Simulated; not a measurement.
# Te6CdPd, a composed functional: a self-consistent calculation at fixed positions

Program: an electronic-structure code (development build), plane waves with its own PAW datasets. The cell is a known structure type with other elements put in, at an estimated volume. It was generated, and needn't be a real material.

## Input

Lengths are in Å, energies in eV and positions fractional. Keys for the starting density, mixing and convergence are left out.

```yaml
crystal:
  lattice:
    - [6.821012, 0.0, 0.0]
    - [-3.410506, 5.907171, 0.0]
    - [-3.410506, 1.969057, 6.44058]
  atoms:
    - { symbol: Te, position: [0.25, 0.083, 0.751] }
    - { symbol: Te, position: [0.917, 0.416, 0.751] }
    - { symbol: Te, position: [0.584, 0.75, 0.751] }
    - { symbol: Te, position: [0.75, 0.917, 0.249] }
    - { symbol: Te, position: [0.083, 0.584, 0.249] }
    - { symbol: Te, position: [0.416, 0.25, 0.249] }
    - { symbol: Cd, position: [0.5, 0.5, 0.5] }
    - { symbol: Pd, position: [0.0, 0.0, 0.0] }
kpoints:
  mp_grid: { grid: [2, 2, 2], shift: [0, 0, 0] }
magnetization:
  spin_polarized: false
scf:
  occupations: { method: fermi_dirac, width: 0.0565 }
hamiltonian:
  pseudopotentials: { kind: paw }
  xc: { exchange: pbe, correlation: pbe, exx: { coeff: 0.151 } }
basis:
  ecutwfc: 420
```

## Result

The hybrid ran on the mesh above. Its free energy and density were then corrected to a 3×3×3 mesh, by adding the change that a PBE run showed between the two meshes.

- Free energy: -57120.2094 eV per cell, -7140.0262 eV per atom (its zero depends on the PAW datasets)
- Valence electrons: 134
- k-points at the start of the run: 4
- Spin: not polarised

Electrons near each atom are the smooth valence density's integral over a sphere (radii in Å: Te 1.40, Cd 1.40, Pd 1.40). The spheres may overlap, only waves up to 11 Å⁻¹ are summed, and the values aren't ionic charges.

| Atom | Electrons |
|---|---|
| Te 1 | 13.91 |
| Te 2 | 13.91 |
| Te 3 | 13.91 |
| Te 4 | 13.91 |
| Te 5 | 13.91 |
| Te 6 | 13.91 |
| Cd 7 | 18.92 |
| Pd 8 | 17.23 |

Long-wave Fourier components of the smooth valence density, as its integral over the cell times exp(-iG·r), in electrons:

| h k l | d, Å | Re | Im |
|---|---|---|---|
| 0 0 1 | 6.441 | -1.31 | 0.00 |
| 0 1 0 | 5.649 | -1.73 | 0.00 |
| 1 0 0 | 5.649 | -1.73 | 0.00 |
| 1 -1 -1 | 5.649 | -1.73 | 0.00 |
| 0 1 1 | 5.040 | 32.2 | 0.00 |
| 1 0 -1 | 5.040 | 32.2 | 0.00 |
| 1 -1 0 | 5.040 | 32.2 | 0.00 |
| 1 -1 -2 | 3.739 | 28.5 | 0.00 |
| 0 1 -1 | 3.739 | 28.5 | 0.00 |
| 1 0 1 | 3.739 | 28.5 | 0.00 |
| 1 1 0 | 3.410 | -3.69 | 0.00 |
| 1 -2 -1 | 3.410 | -3.69 | 0.00 |
| 2 -1 -1 | 3.410 | -3.69 | 0.00 |
| 0 1 2 | 3.234 | -1.87 | 0.00 |

This state isn't known to be the ground state.
